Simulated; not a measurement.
# N2Nd2Bi, PBE: a self-consistent calculation at fixed positions

Program: an electronic-structure code (development build), plane waves with its own PAW datasets. The cell is a known structure type with other elements put in, at an estimated volume. It was generated, and needn't be a real material.

## Input

Lengths are in Å, energies in eV and positions fractional. Keys for the starting density, mixing and convergence are left out.

```yaml
crystal:
  lattice:
    - [0.0, 4.059324, 0.0]
    - [4.059324, 0.0, 0.0]
    - [2.029662, 2.029662, -6.481778]
  atoms:
    - { symbol: "N", position: [0.25, 0.75, 0.5] }
    - { symbol: "N", position: [0.75, 0.25, 0.5] }
    - { symbol: Nd, position: [0.344, 0.344, 0.312], spin: 3.0 }
    - { symbol: Nd, position: [0.656, 0.656, 0.688], spin: 3.0 }
    - { symbol: Bi, position: [0.0, 0.0, 0.0] }
kpoints:
  mp_grid: { grid: [5, 5, 3], shift: [0.0, 0.0, 0.5] }
magnetization:
  spin_polarized: true
scf:
  occupations: { method: fermi_dirac }
hamiltonian:
  pseudopotentials: { kind: paw }
  xc: pbe
basis:
  ecutwfc: 420
```

## Result

- Free energy: -27830.6615 eV per cell, -5566.1323 eV per atom (its zero depends on the PAW datasets)
- Energy extrapolated to zero smearing: -27830.5125 eV per cell
- Valence electrons: 53
- k-points at the start of the run: 38 (the crystal's symmetry wasn't imposed)
- Spin: collinear
- Total spin moment of the cell: about 4.3 μB

Electrons near each atom are the smooth valence density's integral over a sphere (radii in Å: N 1.02, Nd 1.40, Bi 1.40). The spheres may overlap, only waves up to 11 Å⁻¹ are summed, and the values aren't ionic charges. The spin moments are the program's own, from other spheres that don't overlap.

| Atom | Electrons | Spin moment, μB |
|---|---|---|
| N 1 | 4.73 | -0.40 |
| N 2 | 4.73 | -0.40 |
| Nd 3 | 11.64 | 2.60 |
| Nd 4 | 11.64 | 2.60 |
| Bi 5 | 12.85 | -0.20 |

Long-wave Fourier components of the smooth valence density, as its integral over the cell times exp(-iG·r), in electrons:

| h k l | d, Å | Re | Im |
|---|---|---|---|
| 0 0 1 | 6.482 | -5.41 | 0.00 |
| 0 1 0 | 3.874 | 0.48 | 0.00 |
| 0 1 1 | 3.874 | 0.48 | 0.00 |
| 1 0 0 | 3.874 | 0.48 | 0.00 |
| 1 0 1 | 3.874 | 0.48 | 0.00 |
| 0 0 2 | 3.241 | 5.72 | 0.00 |
| 0 1 2 | 2.959 | 20.4 | 0.00 |
| 0 1 -1 | 2.959 | 20.4 | 0.00 |
| 1 0 2 | 2.959 | 20.4 | 0.00 |
| 1 0 -1 | 2.959 | 20.4 | 0.00 |
| 1 1 1 | 2.870 | 13.1 | 0.00 |
| 1 -1 0 | 2.870 | 13.1 | 0.00 |
| 1 1 0 | 2.624 | 8.61 | 0.00 |
| 1 1 2 | 2.624 | 8.61 | 0.00 |

This state isn't known to be the ground state. An open f shell has many self-consistent states, and a run often ends in a higher one.
